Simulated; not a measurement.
# S7KP2InH, PBE: a self-consistent calculation at fixed positions

Program: an electronic-structure code (development build), plane waves with its own PAW datasets. The cell is a crystal's, with a point defect. It was generated, and needn't be a real material. It carries a charge of -2 e.

## Input

Lengths are in Å, energies in eV and positions fractional. Keys for the starting density, mixing and convergence are left out.

```yaml
crystal:
  lattice:
    - [4.538439, 4.967828, -0.034457]
    - [4.543022, -4.971851, -0.038138]
    - [1.066384, -0.002753, -6.311929]
  atoms:
    - { symbol: S, position: [0.699075, 0.635468, 0.302698] }
    - { symbol: S, position: [0.364347, 0.298855, 0.708827] }
    - { symbol: S, position: [0.885955, 0.505213, 0.824365] }
    - { symbol: S, position: [0.475737, 0.108028, 0.203252] }
    - { symbol: K, position: [0.905052, 0.073623, 0.501513] }
    - { symbol: P, position: [0.957514, 0.623762, 0.083359] }
    - { symbol: P, position: [0.375531, 0.037534, 0.893042] }
    - { symbol: In, position: [0.492219, 0.500243, 0.00464] }
    - { symbol: S, position: [0.046929, 0.978019, 0.964648] }
    - { symbol: S, position: [0.176183, 0.53135, 0.252272] }
    - { symbol: S, position: [0.462387, 0.824372, 0.756889] }
    - { symbol: H, position: [0.234299, 0.775088, 0.485707] }
kpoints:
  mp_grid: { grid: [3, 3, 3], shift: [0.0, 0.5, 0.0] }
magnetization:
  spin_polarized: false
scf:
  occupations: { method: fermi_dirac }
hamiltonian:
  pseudopotentials: { kind: paw }
  xc: pbe
total_charge: -2
basis:
  ecutwfc: 420
```

## Result

- Free energy: -14968.0627 eV per cell, -1247.3386 eV per atom (its zero depends on the PAW datasets)
- Energy extrapolated to zero smearing: -14967.9718 eV per cell
- Valence electrons: 77
- k-points at the start of the run: 14
- Spin: not polarised

Electrons near each atom are the smooth valence density's integral over a sphere (radii in Å: S 1.32, K 1.40, P 1.39, In 1.40, H 0.66). The spheres may overlap, only waves up to 11 Å⁻¹ are summed, and the values aren't ionic charges.

| Atom | Electrons |
|---|---|
| S 1 | 5.41 |
| S 2 | 5.52 |
| S 3 | 5.49 |
| S 4 | 5.29 |
| K 5 | 7.82 |
| P 6 | 5.35 |
| P 7 | 5.65 |
| In 8 | 11.55 |
| S 9 | 5.39 |
| S 10 | 5.51 |
| S 11 | 5.71 |
| H 12 | 0.55 |

Long-wave Fourier components of the smooth valence density, as the integral over the cell of the density times exp(-iG·r), in electrons:

| h k l | d, Å | Re | Im |
|---|---|---|---|
| 0 1 0 | 6.651 | -6.93 | 1.64 |
| 1 0 0 | 6.645 | -7.83 | -2.69 |
| 0 0 1 | 6.303 | 14.8 | 0.91 |
| 1 -1 0 | 4.970 | 9.63 | -4.42 |
| 0 1 1 | 4.905 | -8.40 | 8.31 |
| 1 0 1 | 4.900 | -6.65 | -7.21 |
| 1 1 0 | 4.471 | 2.83 | -0.06 |
| 1 0 -1 | 4.304 | -12.1 | -2.63 |
| 0 1 -1 | 4.304 | -13.5 | -1.36 |
| 1 1 1 | 3.990 | 7.55 | -0.52 |
| 1 -1 -1 | 3.904 | 3.70 | -10.9 |
| 1 -1 1 | 3.901 | 4.43 | -10.3 |
| 1 1 -1 | 3.379 | -4.31 | -1.88 |
| 0 2 0 | 3.325 | 17.3 | -9.27 |

This state isn't known to be the ground state.
